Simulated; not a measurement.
# Ni4Sb4S4, a composed functional: a self-consistent calculation at fixed positions

Program: an electronic-structure code (development build), plane waves with its own PAW datasets. The cell is a known structure type with other elements put in, then strained and with its atoms displaced. It was generated, and needn't be a real material.

## Input

Lengths are in Å, energies in eV and positions fractional. Keys for the starting density, mixing and convergence are left out.

```yaml
crystal:
  lattice:
    - [5.937478, 0.101031, 0.033557]
    - [0.101031, 5.948163, 0.113744]
    - [0.033557, 0.113744, 5.753564]
  atoms:
    - { symbol: Ni, position: [0.986664, 0.958937, 0.957068] }
    - { symbol: Ni, position: [0.541828, 0.972589, 0.49005] }
    - { symbol: Ni, position: [0.412522, 0.538789, 0.990887] }
    - { symbol: Ni, position: [0.057423, 0.457032, 0.584251] }
    - { symbol: Sb, position: [0.669779, 0.623155, 0.610362] }
    - { symbol: Sb, position: [0.868131, 0.375427, 0.150278] }
    - { symbol: Sb, position: [0.181929, 0.852507, 0.341137] }
    - { symbol: Sb, position: [0.334875, 0.09614, 0.886176] }
    - { symbol: S, position: [0.395395, 0.392468, 0.360465] }
    - { symbol: S, position: [0.086744, 0.64617, 0.858146] }
    - { symbol: S, position: [0.922277, 0.180244, 0.611279] }
    - { symbol: S, position: [0.752061, 0.853432, 0.19105] }
kpoints:
  mp_grid: { grid: [3, 3, 3], shift: [0.5, 0.5, 0.5] }
magnetization:
  spin_polarized: false
scf:
  occupations: { method: cold, width: 0.0121 }
  lower_state_search: "off"
hamiltonian:
  pseudopotentials: { kind: paw }
  xc: { exchange: { pbe: 0.68, slater: 0.32 }, correlation: pbesol }
basis:
  ecutwfc: 420
```

## Result

- Free energy: -52522.3296 eV per cell, -4376.8608 eV per atom (its zero depends on the PAW datasets)
- Energy extrapolated to zero smearing: -52522.3294 eV per cell
- Valence electrons: 156
- k-points at the start of the run: 14
- Spin: not polarised

Electrons near each atom are the smooth valence density's integral over a sphere (radii in Å: Ni 1.38, Sb 1.40, S 1.32). The spheres may overlap, only waves up to 11 Å⁻¹ are summed, and the values aren't ionic charges.

| Atom | Electrons |
|---|---|
| Ni 1 | 18.71 |
| Ni 2 | 17.97 |
| Ni 3 | 17.78 |
| Ni 4 | 18.85 |
| Sb 5 | 13.25 |
| Sb 6 | 12.98 |
| Sb 7 | 13.13 |
| Sb 8 | 13.14 |
| S 9 | 5.34 |
| S 10 | 6.00 |
| S 11 | 5.82 |
| S 12 | 5.61 |

Long-wave Fourier components of the smooth valence density, as its integral over the cell times exp(-iG·r), in electrons:

| h k l | d, Å | Re | Im |
|---|---|---|---|
| 0 1 0 | 5.942 | -1.41 | 9.83 |
| 1 0 0 | 5.935 | 7.68 | -9.21 |
| 0 0 1 | 5.750 | 0.09 | 6.90 |
| 1 1 0 | 4.272 | -2.70 | -8.47 |
| 0 1 1 | 4.214 | 4.07 | -8.62 |
| 1 0 1 | 4.152 | 10.7 | -8.52 |
| 1 -1 0 | 4.130 | -2.16 | 4.27 |
| 1 0 -1 | 4.108 | 3.76 | -11.8 |
| 0 1 -1 | 4.055 | -0.35 | 0.03 |
| 1 1 1 | 3.488 | 40.6 | -6.29 |
| 1 -1 -1 | 3.386 | 36.9 | -19.1 |
| 1 1 -1 | 3.373 | 40.4 | 22.8 |
| 1 -1 1 | 3.324 | 31.4 | 1.58 |
| 0 2 0 | 2.971 | 46.7 | 12.7 |

This state isn't known to be the ground state.
